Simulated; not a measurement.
# Ge, PBE: a self-consistent calculation at fixed positions

Program: an electronic-structure code (development build), plane waves with its own PAW datasets. The system is an isolated atom, molecule or cluster in a periodic box.

## Input

Lengths are in Å, energies in eV and positions fractional. Keys for the starting density, mixing and convergence are left out.

```yaml
crystal:
  lattice:
    - [8.89319, 0.0, 0.0]
    - [0.0, 11.092469, 0.0]
    - [0.0, 0.0, 10.200658]
  atoms:
    - { symbol: Ge, position: [0.615578, 0.680303, 0.167242] }
kpoints:
  mp_grid: { grid: [1, 1, 1], shift: [0.0, 0.0, 0.0] }
magnetization:
  spin_polarized: false
scf:
  occupations: { method: fermi_dirac }
  lower_state_search: "off"
hamiltonian:
  pseudopotentials: { kind: paw }
  xc: pbe
basis:
  ecutwfc: 420
```

## Result

- Free energy: -4290.8497 eV per cell, -4290.8497 eV per atom (its zero depends on the PAW datasets)
- Energy extrapolated to zero smearing: -4290.6588 eV per cell
- Valence electrons: 14
- k-points at the start of the run: 1
- Spin: not polarised

Electrons near each atom are the smooth valence density's integral over a sphere (radii in Å: Ge 1.40). The spheres may overlap, only waves up to 11 Å⁻¹ are summed, and the values aren't ionic charges.

| Atom | Electrons |
|---|---|
| Ge 1 | 12.31 |

Long-wave Fourier components of the smooth valence density, as its integral over the cell times exp(-iG·r), in electrons:

| h k l | d, Å | Re | Im |
|---|---|---|---|
| 0 1 0 | 11.092 | -5.71 | 12.2 |
| 0 0 1 | 10.201 | 6.64 | -11.6 |
| 1 0 0 | 8.893 | -9.87 | 8.76 |
| 0 1 1 | 7.508 | 7.42 | 10.6 |
| 0 1 -1 | 7.508 | -12.9 | 1.06 |
| 1 1 0 | 6.939 | -3.62 | -12.2 |
| 1 -1 0 | 6.939 | 11.7 | 5.04 |
| 1 0 1 | 6.703 | 2.59 | 12.4 |
| 1 0 -1 | 6.703 | -12.0 | -4.04 |
| 1 1 1 | 5.737 | -11.9 | -2.82 |
| 1 1 -1 | 5.737 | 8.47 | -8.86 |
| 1 -1 1 | 5.737 | 9.80 | -7.36 |
| 1 -1 -1 | 5.737 | 1.39 | 12.2 |
| 0 2 0 | 5.546 | -7.78 | -9.34 |

This state isn't known to be the ground state.
